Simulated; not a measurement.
# Rh2Au4, BLYP: a self-consistent calculation at fixed positions

Program: an electronic-structure code (development build), plane waves with its own PAW datasets. The cell is a known structure type with other elements put in, at an estimated volume. It was generated, and needn't be a real material.

## Input

Lengths are in Å, energies in eV and positions fractional. Keys for the starting density, mixing and convergence are left out.

```yaml
crystal:
  lattice:
    - [-2.92721755, 2.92721755, 2.58178929]
    - [2.92721755, -2.92721755, 2.58178929]
    - [2.92721755, 2.92721755, -2.58178929]
  atoms:
    - { symbol: Rh, position: [0.25, 0.25, 0.0] }
    - { symbol: Rh, position: [0.75, 0.75, 0.0] }
    - { symbol: Au, position: [0.66, 0.16, 0.82] }
    - { symbol: Au, position: [0.16, 0.34, 0.5] }
    - { symbol: Au, position: [0.34, 0.84, 0.18] }
    - { symbol: Au, position: [0.84, 0.66, 0.5] }
kpoints:
  mp_grid: { grid: [5, 5, 4], shift: [0.0, 0.0, 0.0] }
magnetization:
  spin_polarized: false
scf:
  occupations: { method: tetrahedron }
hamiltonian:
  pseudopotentials: { kind: paw }
  xc: blyp
basis:
  ecutwfc: 420
```

## Result

- Free energy: -65533.1567 eV per cell, -10922.1928 eV per atom (its zero depends on the PAW datasets)
- Valence electrons: 110
- k-points at the start of the run: 33
- Spin: not polarised

Electrons near each atom are the smooth valence density's integral over a sphere (radii in Å: Rh 1.40, Au 1.40). The spheres may overlap, only waves up to 11 Å⁻¹ are summed, and the values aren't ionic charges.

| Atom | Electrons |
|---|---|
| Rh 1 | 16.91 |
| Rh 2 | 16.91 |
| Au 3 | 18.18 |
| Au 4 | 18.18 |
| Au 5 | 18.18 |
| Au 6 | 18.18 |

Long-wave Fourier components of the smooth valence density, as its integral over the cell times exp(-iG·r), in electrons:

| h k l | d, Å | Re | Im |
|---|---|---|---|
| 0 0 1 | 4.140 | 9.64 | 0.00 |
| 1 -1 0 | 4.140 | 9.64 | 0.00 |
| 1 -1 1 | 2.927 | 1.47 | 0.00 |
| 1 -1 -1 | 2.927 | 1.47 | 0.00 |
| 1 1 -1 | 2.582 | 21.7 | 0.00 |
| 0 1 1 | 2.335 | 27.2 | 0.00 |
| 0 1 -2 | 2.335 | -27.2 | 0.00 |
| 1 0 1 | 2.335 | -27.2 | 0.00 |
| 1 0 -2 | 2.335 | 27.2 | 0.00 |
| 1 -2 0 | 2.335 | -27.3 | 0.00 |
| 1 -2 1 | 2.335 | 27.2 | 0.00 |
| 2 -1 0 | 2.335 | 27.3 | 0.00 |
| 2 -1 -1 | 2.335 | -27.2 | 0.00 |
| 0 2 -1 | 2.191 | -24.7 | 0.00 |

This state isn't known to be the ground state.
